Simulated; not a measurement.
# Sm3InN, PBE: a self-consistent calculation at fixed positions

Program: an electronic-structure code (development build), plane waves with its own PAW datasets. The cell is a known structure type with other elements put in, then strained and with its atoms displaced. It was generated, and needn't be a real material.

## Input

Lengths are in Å, energies in eV and positions fractional. Keys for the starting density, mixing and convergence are left out.

```yaml
crystal:
  lattice:
    - [4.84612, -0.035994, 0.007201]
    - [-0.035994, 5.00934, 0.084013]
    - [0.007201, 0.084013, 4.958676]
  atoms:
    - { symbol: Sm, position: [0.495044, 0.544622, 0.988769] }
    - { symbol: Sm, position: [0.964065, 0.494819, 0.496332] }
    - { symbol: Sm, position: [0.538693, 0.9491, 0.510754] }
    - { symbol: In, position: [0.978121, 0.017162, 0.985535] }
    - { symbol: "N", position: [0.496768, 0.47256, 0.517834] }
kpoints:
  mp_grid: { grid: [4, 4, 4], shift: [0.0, 0.0, 0.0] }
magnetization:
  spin_polarized: false
scf:
  occupations: { method: fermi_dirac }
  lower_state_search: "off"
hamiltonian:
  pseudopotentials: { kind: paw }
  xc: pbe
basis:
  ecutwfc: 420
```

## Result

- Free energy: -30705.9097 eV per cell, -6141.1819 eV per atom (its zero depends on the PAW datasets)
- Energy extrapolated to zero smearing: -30704.8660 eV per cell
- Valence electrons: 66
- k-points at the start of the run: 36
- Spin: not polarised

Electrons near each atom are the smooth valence density's integral over a sphere (radii in Å: Sm 1.40, In 1.40, N 1.02). The spheres may overlap, only waves up to 11 Å⁻¹ are summed, and the values aren't ionic charges.

| Atom | Electrons |
|---|---|
| Sm 1 | 13.80 |
| Sm 2 | 13.84 |
| Sm 3 | 13.82 |
| In 4 | 11.52 |
| N 5 | 4.81 |

Long-wave Fourier components of the smooth valence density, as the integral over the cell of the density times exp(-iG·r), in electrons:

| h k l | d, Å | Re | Im |
|---|---|---|---|
| 0 1 0 | 5.007 | -6.46 | 5.08 |
| 0 0 1 | 4.957 | -6.31 | 2.90 |
| 1 0 0 | 4.846 | -6.28 | 6.68 |
| 0 1 1 | 3.583 | 3.10 | 0.19 |
| 1 -1 0 | 3.508 | 3.54 | 7.93 |
| 1 0 1 | 3.471 | 2.19 | -4.89 |
| 0 1 -1 | 3.465 | 3.59 | -0.86 |
| 1 0 -1 | 3.459 | 2.57 | -2.39 |
| 1 1 0 | 3.457 | 2.49 | -4.74 |
| 1 -1 -1 | 2.892 | 27.5 | 0.69 |
| 1 1 1 | 2.870 | 28.2 | 1.54 |
| 1 -1 1 | 2.835 | 25.7 | 3.22 |
| 1 1 -1 | 2.802 | 27.4 | -0.88 |
| 0 2 0 | 2.503 | 27.6 | 0.51 |

This state isn't known to be the ground state. Spin polarisation was switched off, and a magnetic state may lie much lower.
